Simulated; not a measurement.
# Ru3B2La, PBEsol with spin-orbit coupling: a self-consistent calculation at fixed positions

Program: an electronic-structure code (development build), plane waves with its own PAW datasets. The cell is a known structure type with other elements put in, at an estimated volume. It was generated, and needn't be a real material.

## Input

Lengths are in Å, energies in eV and positions fractional. Keys for the starting density, mixing and convergence are left out.

```yaml
crystal:
  lattice:
    - [5.593088, 0.0, 0.0]
    - [-2.796544, 4.843757, 0.0]
    - [0.0, 0.0, 3.106147]
  atoms:
    - { symbol: Ru, position: [0.5, 0.0, 0.5] }
    - { symbol: Ru, position: [0.5, 0.5, 0.5] }
    - { symbol: Ru, position: [0.0, 0.5, 0.5] }
    - { symbol: B, position: [0.3333, 0.6667, 0.0] }
    - { symbol: B, position: [0.6666, 0.3333, 0.0] }
    - { symbol: La, position: [0.0, 0.0, 0.0] }
kpoints:
  mp_grid: { grid: [4, 4, 6], shift: [0.0, 0.0, 0.5] }
magnetization:
  noncollinear: true
  spin_orbit: true
scf:
  occupations: { method: cold, width: 0.1191 }
hamiltonian:
  pseudopotentials: { kind: paw_fr }
  xc: pbesol
basis:
  ecutwfc: 420
```

## Result

- Free energy: -23928.1915 eV per cell, -3988.0319 eV per atom (its zero depends on the PAW datasets)
- Energy extrapolated to zero smearing: -23928.1898 eV per cell
- Valence electrons: 65
- k-points at the start of the run: 21
- Spin: spinor wavefunctions, with every site's spin moment under 0.01 μB

Electrons near each atom are the smooth valence density's integral over a sphere (radii in Å: Ru 1.40, B 1.15, La 1.40). The spheres may overlap, only waves up to 11 Å⁻¹ are summed, and the values aren't ionic charges.

| Atom | Electrons |
|---|---|
| Ru 1 | 15.39 |
| Ru 2 | 15.39 |
| Ru 3 | 15.39 |
| B 4 | 2.99 |
| B 5 | 2.99 |
| La 6 | 8.36 |

Long-wave Fourier components of the smooth valence density, as the integral over the cell of the density times exp(-iG·r), in electrons:

| h k l | d, Å | Re | Im |
|---|---|---|---|
| 0 1 0 | 4.844 | -8.02 | 0.00 |
| 1 0 0 | 4.844 | -8.02 | 0.00 |
| 1 -1 0 | 4.844 | -8.02 | 0.00 |
| 0 0 1 | 3.106 | -22.7 | 0.00 |
| 1 1 0 | 2.796 | -3.29 | 0.00 |
| 1 -2 0 | 2.796 | -3.29 | 0.00 |
| 2 -1 0 | 2.796 | -3.29 | 0.00 |
| 0 1 1 | 2.615 | 10.4 | 0.00 |
| 0 1 -1 | 2.615 | 10.4 | 0.00 |
| 1 0 1 | 2.615 | 10.4 | 0.00 |
| 1 0 -1 | 2.615 | 10.4 | 0.00 |
| 1 -1 1 | 2.615 | 10.4 | 0.00 |
| 1 -1 -1 | 2.615 | 10.4 | 0.00 |
| 0 2 0 | 2.422 | 24.4 | 0.00 |

This state isn't known to be the ground state.
